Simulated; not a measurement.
# NiF4Y2, a composed functional: a self-consistent calculation at fixed positions

Program: an electronic-structure code (development build), plane waves with its own PAW datasets. The cell is a known structure type with other elements put in, at an estimated volume. It was generated, and needn't be a real material.

## Input

Lengths are in Å, energies in eV and positions fractional. Keys for the starting density, mixing and convergence are left out.

```yaml
crystal:
  lattice:
    - [0.0, 3.76278072, 0.0]
    - [3.76278072, 0.0, 0.0]
    - [1.88139086, 1.88139086, -6.14105441]
  atoms:
    - { symbol: Ni, position: [0.0, 0.0, 0.0] }
    - { symbol: F, position: [0.151, 0.151, 0.698] }
    - { symbol: F, position: [0.849, 0.849, 0.302] }
    - { symbol: "Y", position: [0.352, 0.352, 0.296] }
    - { symbol: "Y", position: [0.648, 0.648, 0.704] }
    - { symbol: F, position: [0.0, 0.5, 0.0] }
    - { symbol: F, position: [0.5, 0.0, 0.0] }
kpoints:
  mp_grid: { grid: [5, 5, 3], shift: [0.0, 0.0, 0.5] }
magnetization:
  spin_polarized: false
scf:
  occupations: { method: fermi_dirac }
  lower_state_search: "off"
hamiltonian:
  pseudopotentials: { kind: paw }
  xc: { exchange: slater, correlation: lda }
basis:
  ecutwfc: 420
```

## Result

- Free energy: -16441.0351 eV per cell, -2348.7193 eV per atom (its zero depends on the PAW datasets)
- Energy extrapolated to zero smearing: -16440.9335 eV per cell
- Valence electrons: 68
- k-points at the start of the run: 24
- Spin: not polarised

Electrons near each atom are the smooth valence density's integral over a sphere (radii in Å: Ni 1.38, F 0.96, Y 1.40). The spheres may overlap, only waves up to 11 Å⁻¹ are summed, and the values aren't ionic charges.

| Atom | Electrons |
|---|---|
| Ni 1 | 19.29 |
| F 2 | 6.73 |
| F 3 | 6.73 |
| Y 4 | 8.86 |
| Y 5 | 8.86 |
| F 6 | 6.79 |
| F 7 | 6.79 |

Long-wave Fourier components of the smooth valence density, as its integral over the cell times exp(-iG·r), in electrons:

| h k l | d, Å | Re | Im |
|---|---|---|---|
| 0 0 1 | 6.141 | 20.3 | 0.00 |
| 0 1 0 | 3.598 | 14.0 | 0.00 |
| 0 1 1 | 3.598 | 14.0 | 0.00 |
| 1 0 0 | 3.598 | 14.0 | 0.00 |
| 1 0 1 | 3.598 | 14.0 | 0.00 |
| 0 0 2 | 3.071 | 7.26 | 0.00 |
| 0 1 2 | 2.770 | 12.2 | 0.00 |
| 0 1 -1 | 2.770 | 12.2 | 0.00 |
| 1 0 2 | 2.770 | 12.2 | 0.00 |
| 1 0 -1 | 2.770 | 12.2 | 0.00 |
| 1 1 1 | 2.661 | 21.8 | 0.00 |
| 1 -1 0 | 2.661 | 21.8 | 0.00 |
| 1 1 0 | 2.441 | -2.45 | 0.00 |
| 1 1 2 | 2.441 | -2.45 | 0.00 |

This state isn't known to be the ground state.
